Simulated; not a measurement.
# La2Tl6Ge3, PBE: a self-consistent calculation at fixed positions

Program: an electronic-structure code (development build), plane waves with its own PAW datasets. The cell is a known structure type with other elements put in, at an estimated volume. It was generated, and needn't be a real material.

## Input

Lengths are in Å, energies in eV and positions fractional. Keys for the starting density, mixing and convergence are left out.

```yaml
crystal:
  lattice:
    - [4.299214, 7.446456, 0.0]
    - [-4.299214, 7.446456, 0.0]
    - [0.0, 0.0, 4.609968]
  atoms:
    - { symbol: La, position: [0.3333, 0.3334, 0.0] }
    - { symbol: La, position: [0.6667, 0.6666, 0.0] }
    - { symbol: Tl, position: [0.7107, 0.2893, 0.5] }
    - { symbol: Tl, position: [0.2893, 0.0, 0.5] }
    - { symbol: Tl, position: [0.0, 0.7107, 0.5] }
    - { symbol: Ge, position: [0.3808, 0.6192, 0.5] }
    - { symbol: Ge, position: [0.6192, 0.0, 0.5] }
    - { symbol: Ge, position: [0.0, 0.3808, 0.5] }
    - { symbol: Tl, position: [0.1896, 0.8104, 0.0] }
    - { symbol: Tl, position: [0.8104, 0.0, 0.0] }
    - { symbol: Tl, position: [0.0, 0.1896, 0.0] }
kpoints:
  mp_grid: { grid: [3, 3, 4], shift: [0.0, 0.0, 0.0] }
magnetization:
  spin_polarized: false
scf:
  occupations: { method: cold, width: 0.0349 }
  lower_state_search: "off"
hamiltonian:
  pseudopotentials: { kind: paw }
  xc: pbe
basis:
  ecutwfc: 420
```

## Result

- Free energy: -94049.5063 eV per cell, -8549.9551 eV per atom (its zero depends on the PAW datasets)
- Energy extrapolated to zero smearing: -94049.5050 eV per cell
- Valence electrons: 142
- k-points at the start of the run: 12
- Spin: not polarised

Electrons near each atom are the smooth valence density's integral over a sphere (radii in Å: La 1.40, Tl 1.40, Ge 1.40). The spheres may overlap, only waves up to 11 Å⁻¹ are summed, and the values aren't ionic charges.

| Atom | Electrons |
|---|---|
| La 1 | 8.08 |
| La 2 | 8.08 |
| Tl 3 | 11.35 |
| Tl 4 | 11.35 |
| Tl 5 | 11.35 |
| Ge 6 | 12.79 |
| Ge 7 | 12.79 |
| Ge 8 | 12.79 |
| Tl 9 | 11.46 |
| Tl 10 | 11.46 |
| Tl 11 | 11.46 |

Long-wave Fourier components of the smooth valence density, as its integral over the cell times exp(-iG·r), in electrons:

| h k l | d, Å | Re | Im |
|---|---|---|---|
| 0 1 0 | 7.447 | 10.9 | 0.00 |
| 1 1 0 | 7.447 | 10.9 | 0.00 |
| 1 0 0 | 7.447 | 10.9 | 0.00 |
| 0 0 1 | 4.610 | -21.9 | 0.00 |
| 1 2 0 | 4.299 | -15.9 | 15.4 |
| 1 -1 0 | 4.299 | -15.9 | 15.4 |
| 2 1 0 | 4.299 | -15.9 | -15.4 |
| 0 1 1 | 3.920 | 10.2 | 0.00 |
| 0 1 -1 | 3.920 | 10.2 | 0.00 |
| 1 0 1 | 3.920 | 10.3 | 0.00 |
| 1 0 -1 | 3.920 | 10.3 | 0.00 |
| 1 1 1 | 3.920 | 10.3 | 0.00 |
| 1 1 -1 | 3.920 | 10.3 | 0.00 |
| 0 2 0 | 3.723 | -3.18 | 0.00 |

This state isn't known to be the ground state.
